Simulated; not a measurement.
# BaF8B2, PBE: a self-consistent calculation at fixed positions

Program: an electronic-structure code (development build), plane waves with its own PAW datasets. The cell is strained, with displaced atoms. It was generated, and needn't be a real material.

## Input

Lengths are in Å, energies in eV and positions fractional. Keys for the starting density, mixing and convergence are left out.

```yaml
crystal:
  lattice:
    - [0.000239, 4.976128, -0.016423]
    - [6.229765, -2.487766, 0.021396]
    - [1.756062, 0.014565, -4.501429]
  atoms:
    - { symbol: Ba, position: [0.00303, 0.003494, 0.002589] }
    - { symbol: F, position: [0.592565, 0.198405, 0.090514] }
    - { symbol: F, position: [0.401885, 0.8081, 0.922592] }
    - { symbol: F, position: [0.780569, 0.543213, 0.148987] }
    - { symbol: F, position: [0.223902, 0.446963, 0.854352] }
    - { symbol: F, position: [0.386699, 0.230768, 0.466724] }
    - { symbol: F, position: [0.162069, 0.775944, 0.542313] }
    - { symbol: F, position: [0.607433, 0.770706, 0.527145] }
    - { symbol: F, position: [0.839776, 0.235422, 0.452568] }
    - { symbol: B, position: [0.650823, 0.312497, 0.284615] }
    - { symbol: B, position: [0.355677, 0.690974, 0.706854] }
kpoints:
  mp_grid: { grid: [4, 3, 4], shift: [0.5, 0.5, 0.0] }
magnetization:
  spin_polarized: false
scf:
  occupations: { method: fermi_dirac }
  lower_state_search: "off"
hamiltonian:
  pseudopotentials: { kind: paw }
  xc: pbe
basis:
  ecutwfc: 420
```

## Result

- Free energy: -12741.2604 eV per cell, -1158.2964 eV per atom (its zero depends on the PAW datasets)
- Energy extrapolated to zero smearing: -12741.2604 eV per cell
- Valence electrons: 72
- k-points at the start of the run: 24
- Spin: not polarised

Electrons near each atom are the smooth valence density's integral over a sphere (radii in Å: Ba 1.40, F 0.96, B 1.15). The spheres may overlap, only waves up to 11 Å⁻¹ are summed, and the values aren't ionic charges.

| Atom | Electrons |
|---|---|
| Ba 1 | 7.29 |
| F 2 | 6.88 |
| F 3 | 6.81 |
| F 4 | 6.88 |
| F 5 | 6.82 |
| F 6 | 6.86 |
| F 7 | 6.84 |
| F 8 | 6.88 |
| F 9 | 6.87 |
| B 10 | 6.70 |
| B 11 | 5.91 |

Long-wave Fourier components of the smooth valence density, as its integral over the cell times exp(-iG·r), in electrons:

| h k l | d, Å | Re | Im |
|---|---|---|---|
| 0 1 0 | 5.809 | 0.55 | -0.72 |
| 1 -1 0 | 4.578 | -7.75 | -0.59 |
| 1 0 0 | 4.570 | -7.56 | -0.52 |
| 0 0 1 | 4.505 | -1.16 | -1.10 |
| 0 1 1 | 4.416 | -12.5 | -0.11 |
| 1 0 1 | 3.476 | 16.4 | -0.01 |
| 1 -1 -1 | 3.455 | 14.5 | -0.64 |
| 0 1 -1 | 3.064 | 7.69 | -0.39 |
| 1 -2 0 | 3.059 | 6.18 | 0.38 |
| 1 1 0 | 3.053 | 5.27 | -0.83 |
| 1 -1 1 | 3.012 | -14.2 | 0.56 |
| 1 0 -1 | 2.994 | -14.8 | -0.38 |
| 0 2 1 | 2.981 | 14.1 | 0.31 |
| 1 1 1 | 2.954 | -1.19 | -0.05 |

This state isn't known to be the ground state.
